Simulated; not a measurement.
# O8Te8Mo, r2SCAN: a self-consistent calculation at fixed positions

Program: an electronic-structure code (development build), plane waves with its own PAW datasets. The cell is a crystal's, with a point defect. It was generated, and needn't be a real material.

## Input

Lengths are in Å, energies in eV and positions fractional. Keys for the starting density, mixing and convergence are left out.

```yaml
crystal:
  lattice:
    - [-5.764331, 2.84553, 2.930763]
    - [2.737048, -2.853941, 5.5797]
    - [5.815837, 5.879256, -0.085183]
  atoms:
    - { symbol: O, position: [0.98526, 0.00469, 0.984341] }
    - { symbol: O, position: [0.001511, 0.993622, 0.502933] }
    - { symbol: O, position: [0.999295, 0.50795, 0.759501] }
    - { symbol: O, position: [0.999813, 0.50321, 0.263116] }
    - { symbol: O, position: [0.482895, 0.732577, 0.125555] }
    - { symbol: O, position: [0.497523, 0.750937, 0.612694] }
    - { symbol: O, position: [0.496127, 0.245803, 0.370406] }
    - { symbol: O, position: [0.50071, 0.253004, 0.868572] }
    - { symbol: Te, position: [0.2534, 0.378326, 0.564188] }
    - { symbol: Te, position: [0.260779, 0.381767, 0.06565] }
    - { symbol: Te, position: [0.25505, 0.866792, 0.317985] }
    - { symbol: Te, position: [0.266732, 0.871736, 0.82994] }
    - { symbol: Te, position: [0.747715, 0.124101, 0.184402] }
    - { symbol: Te, position: [0.749855, 0.123111, 0.6931] }
    - { symbol: Te, position: [0.757567, 0.614763, 0.939717] }
    - { symbol: Te, position: [0.745311, 0.616114, 0.431275] }
    - { symbol: Mo, position: [0.396701, 0.537115, 0.840459] }
kpoints:
  mp_grid: { grid: [3, 3, 3], shift: [0.0, 0.0, 0.0] }
magnetization:
  spin_polarized: false
scf:
  occupations: { method: tetrahedron }
  lower_state_search: "off"
hamiltonian:
  pseudopotentials: { kind: paw }
  xc: r2scan
total_charge: -1
basis:
  ecutwfc: 500
```

## Result

- Free energy: -65434.7341 eV per cell, -3849.1020 eV per atom (its zero depends on the PAW datasets)
- Valence electrons: 191
- k-points at the start of the run: 14
- Spin: not polarised

Electrons near each atom are the smooth valence density's integral over a sphere (radii in Å: O 0.95, Te 1.40, Mo 1.40). The spheres may overlap, only waves up to 11 Å⁻¹ are summed, and the values aren't ionic charges.

| Atom | Electrons |
|---|---|
| O 1 | 5.31 |
| O 2 | 5.30 |
| O 3 | 5.34 |
| O 4 | 5.32 |
| O 5 | 5.36 |
| O 6 | 5.34 |
| O 7 | 5.31 |
| O 8 | 5.43 |
| Te 9 | 14.04 |
| Te 10 | 13.92 |
| Te 11 | 13.64 |
| Te 12 | 13.87 |
| Te 13 | 13.66 |
| Te 14 | 13.62 |
| Te 15 | 14.01 |
| Te 16 | 13.61 |
| Mo 17 | 13.14 |

Long-wave Fourier components of the smooth valence density, as its integral over the cell times exp(-iG·r), in electrons:

| h k l | d, Å | Re | Im |
|---|---|---|---|
| 0 0 1 | 7.889 | 8.27 | 10.1 |
| 0 1 0 | 6.737 | -14.8 | 3.51 |
| 1 0 0 | 6.659 | -12.7 | -7.63 |
| 1 0 -1 | 6.060 | -10.4 | 3.78 |
| 0 1 -1 | 5.319 | -4.77 | 8.79 |
| 1 -1 0 | 5.200 | 4.29 | 9.24 |
| 0 1 1 | 4.947 | -6.46 | -6.21 |
| 1 -1 -1 | 4.745 | 9.84 | -1.51 |
| 1 0 1 | 4.472 | 0.18 | -9.10 |
| 1 1 0 | 4.377 | 11.8 | 5.32 |
| 1 1 -1 | 4.299 | 10.4 | -4.25 |
| 1 -1 1 | 4.026 | -4.93 | 8.74 |
| 1 0 -2 | 3.952 | -1.91 | 5.40 |
| 0 0 2 | 3.945 | -2.66 | 13.3 |

This state isn't known to be the ground state.
